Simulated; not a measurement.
# Au7Cs3, a composed functional: a self-consistent calculation at fixed positions

Program: an electronic-structure code (development build), plane waves with its own PAW datasets. The cell is disordered. It was generated, and needn't be a real material.

## Input

Lengths are in Å, energies in eV and positions fractional. Keys for the starting density, mixing and convergence are left out.

```yaml
crystal:
  lattice:
    - [6.211802, 0.109134, 0.178241]
    - [0.017243, 7.11598, -0.123446]
    - [-0.625527, -0.582327, 6.951019]
  atoms:
    - { symbol: Au, position: [0.407013, 0.352787, 0.034424] }
    - { symbol: Au, position: [0.682994, 0.626555, 0.520783] }
    - { symbol: Au, position: [0.76676, 0.77318, 0.196505] }
    - { symbol: Au, position: [0.690267, 0.018186, 0.943573] }
    - { symbol: Cs, position: [0.54084, 0.073954, 0.494779] }
    - { symbol: Cs, position: [0.174487, 0.499567, 0.43556] }
    - { symbol: Cs, position: [0.896274, 0.424694, 0.898393] }
    - { symbol: Au, position: [0.374913, 0.791848, 0.791018] }
    - { symbol: Au, position: [0.022493, 0.990961, 0.69382] }
    - { symbol: Au, position: [0.299836, 0.791871, 0.147427] }
kpoints:
  mp_grid: { grid: [3, 3, 3], shift: [0.5, 0.0, 0.0] }
magnetization:
  spin_polarized: false
scf:
  occupations: { method: fermi_dirac }
  lower_state_search: "off"
hamiltonian:
  pseudopotentials: { kind: paw }
  xc: { exchange: { pbe: 0.29, rpbe: 0.71 }, correlation: lyp }
basis:
  ecutwfc: 420
```

## Result

- Free energy: -109033.3194 eV per cell, -10903.3319 eV per atom (its zero depends on the PAW datasets)
- Energy extrapolated to zero smearing: -109033.2839 eV per cell
- Valence electrons: 160
- k-points at the start of the run: 14
- Spin: not polarised

Electrons near each atom are the smooth valence density's integral over a sphere (radii in Å: Au 1.40, Cs 1.40). The spheres may overlap, only waves up to 11 Å⁻¹ are summed, and the values aren't ionic charges.

| Atom | Electrons |
|---|---|
| Au 1 | 17.75 |
| Au 2 | 17.83 |
| Au 3 | 17.84 |
| Au 4 | 17.85 |
| Cs 5 | 6.75 |
| Cs 6 | 6.74 |
| Cs 7 | 6.74 |
| Au 8 | 17.91 |
| Au 9 | 17.80 |
| Au 10 | 17.79 |

Long-wave Fourier components of the smooth valence density, as its integral over the cell times exp(-iG·r), in electrons:

| h k l | d, Å | Re | Im |
|---|---|---|---|
| 0 1 0 | 7.080 | 16.4 | 41.7 |
| 0 0 1 | 6.955 | 22.6 | 8.53 |
| 1 0 0 | 6.203 | -23.9 | 7.97 |
| 0 1 -1 | 5.229 | 1.81 | -25.8 |
| 1 0 -1 | 4.775 | -18.4 | -16.9 |
| 0 1 1 | 4.732 | 20.2 | 11.3 |
| 1 1 0 | 4.697 | 3.50 | 0.32 |
| 1 -1 0 | 4.635 | 10.6 | 11.7 |
| 1 0 1 | 4.496 | -12.5 | -1.18 |
| 1 1 -1 | 4.112 | -8.75 | 2.22 |
| 1 -1 1 | 3.893 | -21.2 | 5.88 |
| 1 -1 -1 | 3.822 | -9.41 | 17.7 |
| 1 1 1 | 3.705 | 19.3 | 43.7 |
| 0 2 0 | 3.540 | -4.77 | 15.1 |

This state isn't known to be the ground state.
